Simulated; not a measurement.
# Ce2Sb2, PBE: a self-consistent calculation at fixed positions

Program: an electronic-structure code (development build), plane waves with its own PAW datasets. The cell is disordered. It was generated, and needn't be a real material.

## Input

Lengths are in Å, energies in eV and positions fractional. Keys for the starting density, mixing and convergence are left out.

```yaml
crystal:
  lattice:
    - [5.075865, -0.500434, -0.206288]
    - [-0.149677, 4.968084, -0.338256]
    - [-0.580712, -0.05338, 5.892135]
  atoms:
    - { symbol: Ce, position: [0.696654, 0.788032, 0.029268] }
    - { symbol: Ce, position: [0.55774, 0.164748, 0.537296] }
    - { symbol: Sb, position: [0.127716, 0.449128, 0.808443] }
    - { symbol: Sb, position: [0.190875, 0.588021, 0.331269] }
kpoints:
  mp_grid: { grid: [4, 4, 3], shift: [0.0, 0.5, 0.5] }
magnetization:
  spin_polarized: false
scf:
  occupations: { method: fermi_dirac }
  lower_state_search: "off"
hamiltonian:
  pseudopotentials: { kind: paw }
  xc: pbe
basis:
  ecutwfc: 420
```

## Result

- Free energy: -26121.2990 eV per cell, -6530.3247 eV per atom (its zero depends on the PAW datasets)
- Energy extrapolated to zero smearing: -26120.9848 eV per cell
- Valence electrons: 54
- k-points at the start of the run: 24
- Spin: not polarised

Electrons near each atom are the smooth valence density's integral over a sphere (radii in Å: Ce 1.40, Sb 1.40). The spheres may overlap, only waves up to 11 Å⁻¹ are summed, and the values aren't ionic charges.

| Atom | Electrons |
|---|---|
| Ce 1 | 9.31 |
| Ce 2 | 9.32 |
| Sb 3 | 13.14 |
| Sb 4 | 13.15 |

Long-wave Fourier components of the smooth valence density, as its integral over the cell times exp(-iG·r), in electrons:

| h k l | d, Å | Re | Im |
|---|---|---|---|
| 0 0 1 | 5.840 | -1.56 | 1.24 |
| 1 0 0 | 5.009 | 2.50 | -9.47 |
| 0 1 0 | 4.922 | -15.8 | 3.44 |
| 1 0 -1 | 4.114 | 5.80 | 3.59 |
| 0 1 -1 | 3.947 | -11.6 | 8.87 |
| 1 -1 0 | 3.778 | -12.5 | 15.2 |
| 0 1 1 | 3.603 | 9.13 | 5.82 |
| 1 0 1 | 3.552 | 3.17 | 7.87 |
| 1 1 0 | 3.293 | -12.9 | 18.5 |
| 1 -1 -1 | 3.232 | 12.0 | 5.04 |
| 1 -1 1 | 3.115 | 8.05 | 6.81 |
| 1 1 -1 | 3.086 | -10.2 | 0.29 |
| 0 0 2 | 2.920 | -3.17 | 9.80 |
| 1 0 -2 | 2.702 | -22.4 | 4.50 |

This state isn't known to be the ground state.
